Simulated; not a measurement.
# Cu4S8Y4, PBE: a self-consistent calculation at fixed positions

Program: an electronic-structure code (development build), plane waves with its own PAW datasets. The cell matches entry 1526830 of the Crystallography Open Database, at 0.981 times its volume per atom.

## Input

Lengths are in Å, energies in eV and positions fractional. Keys for the starting density, mixing and convergence are left out.

```yaml
crystal:
  lattice:
    - [13.36576854, 0.0, 0.0]
    - [0.0, 3.95538524, 0.0]
    - [0.0, 0.0, 6.25000942]
  atoms:
    - { symbol: Cu, position: [0.4465, 0.25, 0.3919] }
    - { symbol: Cu, position: [0.0535, 0.75, 0.8919] }
    - { symbol: Cu, position: [0.9465, 0.25, 0.1081] }
    - { symbol: Cu, position: [0.5535, 0.75, 0.6081] }
    - { symbol: S, position: [0.4623, 0.25, 0.7597] }
    - { symbol: S, position: [0.0377, 0.75, 0.2597] }
    - { symbol: S, position: [0.9623, 0.25, 0.7403] }
    - { symbol: S, position: [0.5377, 0.75, 0.2403] }
    - { symbol: "Y", position: [0.13488, 0.25, 0.4925] }
    - { symbol: "Y", position: [0.36512, 0.75, 0.9925] }
    - { symbol: "Y", position: [0.63488, 0.25, 0.0075] }
    - { symbol: "Y", position: [0.86512, 0.75, 0.5075] }
    - { symbol: S, position: [0.2934, 0.25, 0.231] }
    - { symbol: S, position: [0.2066, 0.75, 0.731] }
    - { symbol: S, position: [0.7934, 0.25, 0.269] }
    - { symbol: S, position: [0.7066, 0.75, 0.769] }
kpoints:
  mp_grid: { grid: [2, 5, 3], shift: [0.0, 0.5, 0.0] }
magnetization:
  spin_polarized: false
scf:
  occupations: { method: fermi_dirac, width: 0.0184 }
hamiltonian:
  pseudopotentials: { kind: paw }
  xc: pbe
basis:
  ecutwfc: 420
```

## Result

- Free energy: -49134.0973 eV per cell, -3070.8811 eV per atom (its zero depends on the PAW datasets)
- Energy extrapolated to zero smearing: -49134.0973 eV per cell
- Valence electrons: 168
- k-points at the start of the run: 12
- Spin: not polarised

Electrons near each atom are the smooth valence density's integral over a sphere (radii in Å: Cu 1.40, S 1.32, Y 1.40). The spheres may overlap, only waves up to 11 Å⁻¹ are summed, and the values aren't ionic charges.

| Atom | Electrons |
|---|---|
| Cu 1 | 18.58 |
| Cu 2 | 18.58 |
| Cu 3 | 18.58 |
| Cu 4 | 18.58 |
| S 5 | 5.49 |
| S 6 | 5.49 |
| S 7 | 5.49 |
| S 8 | 5.49 |
| Y 9 | 8.86 |
| Y 10 | 8.86 |
| Y 11 | 8.86 |
| Y 12 | 8.86 |
| S 13 | 5.49 |
| S 14 | 5.49 |
| S 15 | 5.49 |
| S 16 | 5.49 |

Long-wave Fourier components of the smooth valence density, as its integral over the cell times exp(-iG·r), in electrons:

| h k l | d, Å | Re | Im |
|---|---|---|---|
| 2 0 0 | 6.683 | 51.8 | 0.00 |
| 1 0 1 | 5.662 | 27.1 | 0.00 |
| 1 0 -1 | 5.662 | 27.1 | 0.00 |
| 2 0 1 | 4.565 | 25.9 | 0.00 |
| 2 0 -1 | 4.565 | -25.9 | 0.00 |
| 3 0 1 | 3.628 | 47.2 | 0.00 |
| 3 0 -1 | 3.628 | 47.2 | 0.00 |
| 2 1 0 | 3.404 | 27.2 | 0.00 |
| 2 -1 0 | 3.404 | -27.2 | 0.00 |
| 0 1 1 | 3.342 | -39.3 | 0.00 |
| 0 1 -1 | 3.342 | 39.3 | 0.00 |
| 4 0 0 | 3.341 | 4.05 | 0.00 |
| 1 1 1 | 3.243 | 30.8 | 0.00 |
| 1 1 -1 | 3.243 | 30.8 | 0.00 |

This state isn't known to be the ground state.
